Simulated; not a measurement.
# Ni2Si2Nd, PBE: a self-consistent calculation at fixed positions

Program: an electronic-structure code (development build), plane waves with its own PAW datasets. The cell matches entry 1523209 of the Crystallography Open Database, at 1.049 times its volume per atom.

## Input

Lengths are in Å, energies in eV and positions fractional. Keys for the starting density, mixing and convergence are left out.

```yaml
crystal:
  lattice:
    - [-2.04203558, 2.04203558, 4.86603005]
    - [2.04203558, -2.04203558, 4.86603005]
    - [2.04203558, 2.04203558, -4.86603005]
  atoms:
    - { symbol: Ni, position: [0.75, 0.25, 0.5] }
    - { symbol: Ni, position: [0.25, 0.75, 0.5] }
    - { symbol: Si, position: [0.41, 0.41, 0.0] }
    - { symbol: Si, position: [0.59, 0.59, 0.0] }
    - { symbol: Nd, position: [0.0, 0.0, 0.0] }
kpoints:
  mp_grid: { grid: [5, 5, 6], shift: [0.5, 0.5, 0.0] }
magnetization:
  spin_polarized: true
scf:
  occupations: { method: fermi_dirac }
hamiltonian:
  pseudopotentials: { kind: paw }
  xc: pbe
basis:
  ecutwfc: 420
```

## Result

- Free energy: -20281.6276 eV per cell, -4056.3255 eV per atom (its zero depends on the PAW datasets)
- Energy extrapolated to zero smearing: -20281.5416 eV per cell
- Valence electrons: 58
- k-points at the start of the run: 48
- Spin: collinear
- Total spin moment of the cell: about 3.2 μB

Electrons near each atom are the smooth valence density's integral over a sphere (radii in Å: Ni 1.38, Si 1.40, Nd 1.40). The spheres may overlap, only waves up to 11 Å⁻¹ are summed, and the values aren't ionic charges. The spin moments are the program's own, from other spheres that don't overlap.

| Atom | Electrons | Spin moment, μB |
|---|---|---|
| Ni 1 | 17.46 | -0.01 |
| Ni 2 | 17.46 | -0.01 |
| Si 3 | 4.13 | -0.01 |
| Si 4 | 4.13 | -0.01 |
| Nd 5 | 11.64 | 3.09 |

Long-wave Fourier components of the smooth valence density, as its integral over the cell times exp(-iG·r), in electrons:

| h k l | d, Å | Re | Im |
|---|---|---|---|
| 1 1 -1 | 4.866 | -19.7 | 0.00 |
| 0 1 0 | 3.766 | 5.25 | 0.00 |
| 0 1 -1 | 3.766 | 5.24 | 0.00 |
| 1 0 0 | 3.766 | 5.25 | 0.00 |
| 1 0 -1 | 3.766 | 5.24 | 0.00 |
| 0 0 1 | 2.888 | -18.5 | 0.00 |
| 1 -1 0 | 2.888 | -18.5 | 0.00 |
| 1 2 -2 | 2.540 | 5.10 | 0.00 |
| 1 2 -1 | 2.540 | 5.10 | 0.00 |
| 2 1 -2 | 2.540 | 5.10 | 0.00 |
| 2 1 -1 | 2.540 | 5.10 | 0.00 |
| 0 2 -1 | 2.483 | 30.0 | 0.00 |
| 1 1 0 | 2.483 | 30.0 | 0.00 |
| 1 1 -2 | 2.483 | 30.0 | 0.00 |

This state isn't known to be the ground state. An open f shell has many self-consistent states, and a run often ends in a higher one.
